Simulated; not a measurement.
# EuCl2, r2SCAN: a self-consistent calculation at fixed positions

Program: an electronic-structure code (development build), plane waves with its own PAW datasets. The system is an isolated atom, molecule or cluster in a periodic box.

## Input

Lengths are in Å, energies in eV and positions fractional. Keys for the starting density, mixing and convergence are left out.

```yaml
crystal:
  lattice:
    - [12.994984, 0.0, 0.0]
    - [0.0, 10.679785, 0.0]
    - [0.0, 0.0, 11.301567]
  atoms:
    - { symbol: Eu, position: [0.563405757, 0.530434326, 0.598776618], spin: 7 }
    - { symbol: Cl, position: [0.651061288, 0.424582819, 0.401223382] }
    - { symbol: Cl, position: [0.348938712, 0.575417181, 0.553549617] }
kpoints:
  mp_grid: { grid: [1, 1, 1], shift: [0.0, 0.0, 0.0] }
magnetization:
  spin_polarized: true
scf:
  occupations: { method: fermi_dirac, width: 0.0205 }
hamiltonian:
  pseudopotentials: { kind: paw }
  xc: r2scan
basis:
  ecutwfc: 500
```

## Result

- Free energy: -10951.7323 eV per cell, -3650.5774 eV per atom (its zero depends on the PAW datasets)
- Energy extrapolated to zero smearing: -10951.7323 eV per cell
- Valence electrons: 31
- k-points at the start of the run: 1
- Spin: collinear
- Total spin moment of the cell: about 7.0 μB

Electrons near each atom are the smooth valence density's integral over a sphere (radii in Å: Eu 1.40, Cl 1.28). The spheres may overlap, only waves up to 11 Å⁻¹ are summed, and the values aren't ionic charges. The spin moments are the program's own, from other spheres that don't overlap.

| Atom | Electrons | Spin moment, μB |
|---|---|---|
| Eu 1 | 14.76 | 6.89 |
| Cl 2 | 6.19 | -0.04 |
| Cl 3 | 6.16 | -0.04 |

Long-wave Fourier components of the smooth valence density, as its integral over the cell times exp(-iG·r), in electrons:

| h k l | d, Å | Re | Im |
|---|---|---|---|
| 1 0 0 | 12.995 | -22.7 | 5.90 |
| 0 0 1 | 11.302 | -25.1 | 7.05 |
| 0 1 0 | 10.680 | -27.6 | 2.89 |
| 1 0 1 | 8.528 | 20.0 | -10.9 |
| 1 0 -1 | 8.528 | 16.4 | 2.94 |
| 1 1 0 | 8.251 | 24.5 | -8.22 |
| 1 -1 0 | 8.251 | 16.5 | -2.99 |
| 0 1 1 | 7.762 | 17.9 | -9.48 |
| 0 1 -1 | 7.762 | 26.7 | 4.22 |
| 1 1 1 | 6.664 | -17.9 | 11.6 |
| 1 1 -1 | 6.664 | -21.7 | 0.62 |
| 1 -1 1 | 6.664 | -17.2 | 9.40 |
| 1 -1 -1 | 6.664 | -8.90 | -6.20 |
| 2 0 0 | 6.497 | 5.84 | -9.96 |

This state isn't known to be the ground state.
